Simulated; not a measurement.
# Tb2Ir2O12Ba4, a composed functional +U: a self-consistent calculation at fixed positions

Program: an electronic-structure code (development build), plane waves with its own PAW datasets. The cell is strained, with displaced atoms. It was generated, and needn't be a real material.

## Input

Lengths are in Å, energies in eV and positions fractional. Keys for the starting density, mixing and convergence are left out.

```yaml
crystal:
  lattice:
    - [-4.104746, 8.39665, 4.157247]
    - [4.136624, 0.028843, 4.13144]
    - [4.026557, 4.089776, 0.138909]
  atoms:
    - { symbol: Tb, position: [0.246248, 0.756085, 0.502346], spin: 6.0 }
    - { symbol: Tb, position: [0.749035, 0.251369, 0.502136], spin: 6.0 }
    - { symbol: Ir, position: [0.000368, 0.002542, 0.990489], spin: 1.0 }
    - { symbol: Ir, position: [0.493698, 0.49657, 0.012428], spin: 1.0 }
    - { symbol: O, position: [0.381586, 0.634178, 0.232113] }
    - { symbol: O, position: [0.881285, 0.110385, 0.233999] }
    - { symbol: O, position: [0.119752, 0.890356, 0.234656] }
    - { symbol: O, position: [0.615348, 0.37351, 0.240402] }
    - { symbol: O, position: [0.115992, 0.867674, 0.771456] }
    - { symbol: O, position: [0.615038, 0.376405, 0.771033] }
    - { symbol: O, position: [0.382255, 0.615578, 0.77243] }
    - { symbol: O, position: [0.883126, 0.119985, 0.761072] }
    - { symbol: O, position: [0.116685, 0.344776, 0.766881] }
    - { symbol: O, position: [0.618966, 0.858989, 0.764934] }
    - { symbol: O, position: [0.382311, 0.138845, 0.234968] }
    - { symbol: O, position: [0.88274, 0.661224, 0.228095] }
    - { symbol: Ba, position: [0.121372, 0.362716, 0.272641] }
    - { symbol: Ba, position: [0.622585, 0.870455, 0.262517] }
    - { symbol: Ba, position: [0.373201, 0.119165, 0.75732] }
    - { symbol: Ba, position: [0.873738, 0.619715, 0.756699] }
kpoints:
  mp_grid: { grid: [2, 4, 4], shift: [0.5, 0.0, 0.0] }
magnetization:
  spin_polarized: true
scf:
  occupations: { method: methfessel_paxton, width: 0.1542 }
hamiltonian:
  pseudopotentials: { kind: paw }
  xc: { exchange: { rpbe: 0.16, pbe: 0.84 }, correlation: pbe }
  hubbard:
    projectors: atomic
    sites:
      - { species: Ir, l: d, u_eff: 3.17 }
      - { species: Tb, l: f, u_eff: 3.65 }
basis:
  ecutwfc: 420
```

## Result

- Free energy: -74392.7354 eV per cell, -3719.6368 eV per atom (its zero depends on the PAW datasets)
- Energy extrapolated to zero smearing: -74392.7361 eV per cell
- Valence electrons: 184
- k-points at the start of the run: 16
- Spin: collinear
- Total spin moment of the cell: about 8.0 μB

Electrons near each atom are the smooth valence density's integral over a sphere (radii in Å: Tb 1.40, Ir 1.40, O 0.95, Ba 1.40). The spheres may overlap, only waves up to 11 Å⁻¹ are summed, and the values aren't ionic charges. The spin moments are the program's own, from other spheres that don't overlap.

| Atom | Electrons | Spin moment, μB |
|---|---|---|
| Tb 1 | 17.34 | 5.77 |
| Tb 2 | 17.24 | 5.80 |
| Ir 3 | 17.21 | -0.72 |
| Ir 4 | 16.94 | -0.72 |
| O 5 | 5.76 | -0.14 |
| O 6 | 5.75 | -0.10 |
| O 7 | 5.72 | -0.08 |
| O 8 | 5.73 | -0.12 |
| O 9 | 5.79 | -0.10 |
| O 10 | 5.73 | -0.10 |
| O 11 | 5.74 | -0.14 |
| O 12 | 5.76 | -0.10 |
| O 13 | 5.78 | -0.17 |
| O 14 | 5.73 | -0.10 |
| O 15 | 5.77 | -0.12 |
| O 16 | 5.78 | -0.15 |
| Ba 17 | 7.42 | -0.01 |
| Ba 18 | 7.42 | -0.01 |
| Ba 19 | 7.42 | -0.01 |
| Ba 20 | 7.41 | -0.01 |

Long-wave Fourier components of the smooth valence density, as the integral over the cell of the density times exp(-iG·r), in electrons:

| h k l | d, Å | Re | Im |
|---|---|---|---|
| 1 0 0 | 9.537 | 0.31 | -0.73 |
| 0 1 1 | 4.944 | 0.19 | 0.58 |
| 0 1 0 | 4.914 | 2.41 | -0.27 |
| 1 0 1 | 4.875 | -0.65 | 1.39 |
| 1 1 1 | 4.796 | 2.40 | 0.99 |
| 2 0 0 | 4.769 | 2.85 | 0.09 |
| 1 -1 0 | 4.751 | 1.87 | -0.74 |
| 0 0 1 | 4.582 | 2.37 | 0.20 |
| 2 0 1 | 4.134 | 52.5 | 2.75 |
| 1 -1 -1 | 4.071 | 52.1 | 1.13 |
| 1 1 0 | 4.065 | 52.3 | -0.25 |
| 2 1 1 | 3.834 | 0.46 | 1.14 |
| 2 -1 0 | 3.802 | 0.30 | 0.06 |
| 1 0 -1 | 3.648 | -0.28 | -2.34 |

This state isn't known to be the ground state. An open f shell has many self-consistent states, and a run often ends in a higher one.
